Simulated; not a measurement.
# Cs2H6B6, a composed functional: a self-consistent calculation at fixed positions

Program: an electronic-structure code (development build), plane waves with its own PAW datasets. The cell is a known structure type with other elements put in, at an estimated volume, with no exact symmetry. It was generated, and needn't be a real material.

## Input

Lengths are in Å, energies in eV and positions fractional. Keys for the starting density, mixing and convergence are left out.

```yaml
crystal:
  lattice:
    - [0.07085481, 4.54023663, 4.77590305]
    - [4.66379117, 0.08558776, 4.76117009]
    - [4.7981353, 4.6598478, -0.04875637]
  atoms:
    - { symbol: Cs, position: [0.241367, 0.259155, 0.239497] }
    - { symbol: Cs, position: [0.754543, 0.767427, 0.718407] }
    - { symbol: H, position: [0.782688, 0.240268, 0.24116] }
    - { symbol: H, position: [0.224649, 0.756997, 0.253569] }
    - { symbol: H, position: [0.225189, 0.755134, 0.771145] }
    - { symbol: H, position: [0.747878, 0.256673, 0.761151] }
    - { symbol: H, position: [0.253605, 0.228068, 0.754591] }
    - { symbol: H, position: [0.760914, 0.742008, 0.257004] }
    - { symbol: B, position: [0.868953, 0.12896, 0.128096] }
    - { symbol: B, position: [0.131432, 0.889046, 0.095098] }
    - { symbol: B, position: [0.103199, 0.882863, 0.882849] }
    - { symbol: B, position: [0.897639, 0.10704, 0.883796] }
    - { symbol: B, position: [0.100515, 0.124648, 0.865939] }
    - { symbol: B, position: [0.863582, 0.882483, 0.130657] }
kpoints:
  mp_grid: { grid: [4, 4, 3], shift: [0.0, 0.0, 0.0] }
magnetization:
  spin_polarized: false
scf:
  occupations: { method: fermi_dirac }
  lower_state_search: "off"
hamiltonian:
  pseudopotentials: { kind: paw }
  xc: { exchange: r2scan, correlation: pbe }
basis:
  ecutwfc: 500
```

## Result

- Free energy: -12407.5389 eV per cell, -886.2528 eV per atom (its zero depends on the PAW datasets)
- Energy extrapolated to zero smearing: -12407.5389 eV per cell
- Valence electrons: 42
- k-points at the start of the run: 26
- Spin: not polarised

Electrons near each atom are the smooth valence density's integral over a sphere (radii in Å: Cs 1.40, H 0.66, B 1.15). The spheres may overlap, only waves up to 11 Å⁻¹ are summed, and the values aren't ionic charges.

| Atom | Electrons |
|---|---|
| Cs 1 | 6.70 |
| Cs 2 | 6.70 |
| H 3 | 0.89 |
| H 4 | 0.81 |
| H 5 | 0.85 |
| H 6 | 0.77 |
| H 7 | 0.76 |
| H 8 | 0.81 |
| B 9 | 4.07 |
| B 10 | 4.23 |
| B 11 | 4.58 |
| B 12 | 4.75 |
| B 13 | 4.45 |
| B 14 | 3.96 |

Long-wave Fourier components of the smooth valence density, as its integral over the cell times exp(-iG·r), in electrons:

| h k l | d, Å | Re | Im |
|---|---|---|---|
| 0 0 1 | 5.521 | 10.2 | 0.07 |
| 1 1 1 | 5.447 | 11.2 | 0.41 |
| 1 0 0 | 5.330 | 11.7 | 0.39 |
| 0 1 0 | 5.310 | 11.2 | -0.19 |
| 1 1 0 | 4.793 | 0.20 | 0.66 |
| 0 1 1 | 4.692 | 0.06 | -0.24 |
| 1 0 1 | 4.554 | 0.67 | -1.10 |
| 1 0 -1 | 3.375 | 9.47 | -1.30 |
| 1 1 2 | 3.342 | 9.49 | 2.02 |
| 1 2 1 | 3.331 | 9.59 | -0.30 |
| 0 1 -1 | 3.312 | 9.47 | -1.68 |
| 2 1 1 | 3.290 | 9.74 | 0.76 |
| 1 -1 0 | 3.198 | 9.06 | 0.74 |
| 1 1 -1 | 2.899 | 3.32 | -0.55 |

This state isn't known to be the ground state.
